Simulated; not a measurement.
# Au4Ga4, a composed functional: a self-consistent calculation at fixed positions

Program: an electronic-structure code (development build), plane waves with its own PAW datasets. The cell matches entry 9008926 of the Crystallography Open Database, at 0.993 times its volume per atom.

## Input

Lengths are in Å, energies in eV and positions fractional. Keys for the starting density, mixing and convergence are left out.

```yaml
crystal:
  lattice:
    - [6.382885, 0.0, 0.0]
    - [0.0, 6.253172, 0.0]
    - [0.0, 0.0, 3.413451]
  atoms:
    - { symbol: Au, position: [0.184, 0.01, 0.25] }
    - { symbol: Au, position: [0.816, 0.99, 0.75] }
    - { symbol: Au, position: [0.684, 0.49, 0.75] }
    - { symbol: Au, position: [0.316, 0.51, 0.25] }
    - { symbol: Ga, position: [0.59, 0.195, 0.25] }
    - { symbol: Ga, position: [0.41, 0.805, 0.75] }
    - { symbol: Ga, position: [0.09, 0.305, 0.75] }
    - { symbol: Ga, position: [0.91, 0.695, 0.25] }
kpoints:
  mp_grid: { grid: [3, 3, 5], shift: [0.5, 0.0, 0.0] }
magnetization:
  spin_polarized: false
scf:
  occupations: { method: cold, width: 0.0103 }
  lower_state_search: "off"
hamiltonian:
  pseudopotentials: { kind: paw }
  xc: { exchange: r2scan, correlation: pbe }
basis:
  ecutwfc: 500
```

## Result

- Free energy: -67806.7586 eV per cell, -8475.8448 eV per atom (its zero depends on the PAW datasets)
- Energy extrapolated to zero smearing: -67806.7588 eV per cell
- Valence electrons: 128
- k-points at the start of the run: 12
- Spin: not polarised

Electrons near each atom are the smooth valence density's integral over a sphere (radii in Å: Au 1.40, Ga 1.40). The spheres may overlap, only waves up to 11 Å⁻¹ are summed, and the values aren't ionic charges.

| Atom | Electrons |
|---|---|
| Au 1 | 18.07 |
| Au 2 | 18.07 |
| Au 3 | 18.07 |
| Au 4 | 18.07 |
| Ga 5 | 12.20 |
| Ga 6 | 12.20 |
| Ga 7 | 12.20 |
| Ga 8 | 12.20 |

Long-wave Fourier components of the smooth valence density, as its integral over the cell times exp(-iG·r), in electrons:

| h k l | d, Å | Re | Im |
|---|---|---|---|
| 1 1 0 | 4.467 | 11.9 | 0.00 |
| 1 -1 0 | 4.467 | 11.9 | 0.00 |
| 2 0 0 | 3.191 | -17.5 | 0.00 |
| 0 2 0 | 3.127 | 19.6 | 0.00 |
| 1 0 1 | 3.010 | -23.6 | 0.00 |
| 1 0 -1 | 3.010 | 23.6 | 0.00 |
| 2 1 0 | 2.843 | -32.0 | 0.00 |
| 2 -1 0 | 2.843 | 32.0 | 0.00 |
| 1 2 0 | 2.808 | 6.85 | 0.00 |
| 1 -2 0 | 2.808 | -6.85 | 0.00 |
| 1 1 1 | 2.712 | 26.1 | 0.00 |
| 1 1 -1 | 2.712 | -26.1 | 0.00 |
| 1 -1 1 | 2.712 | -26.1 | 0.00 |
| 1 -1 -1 | 2.712 | 26.1 | 0.00 |

This state isn't known to be the ground state.
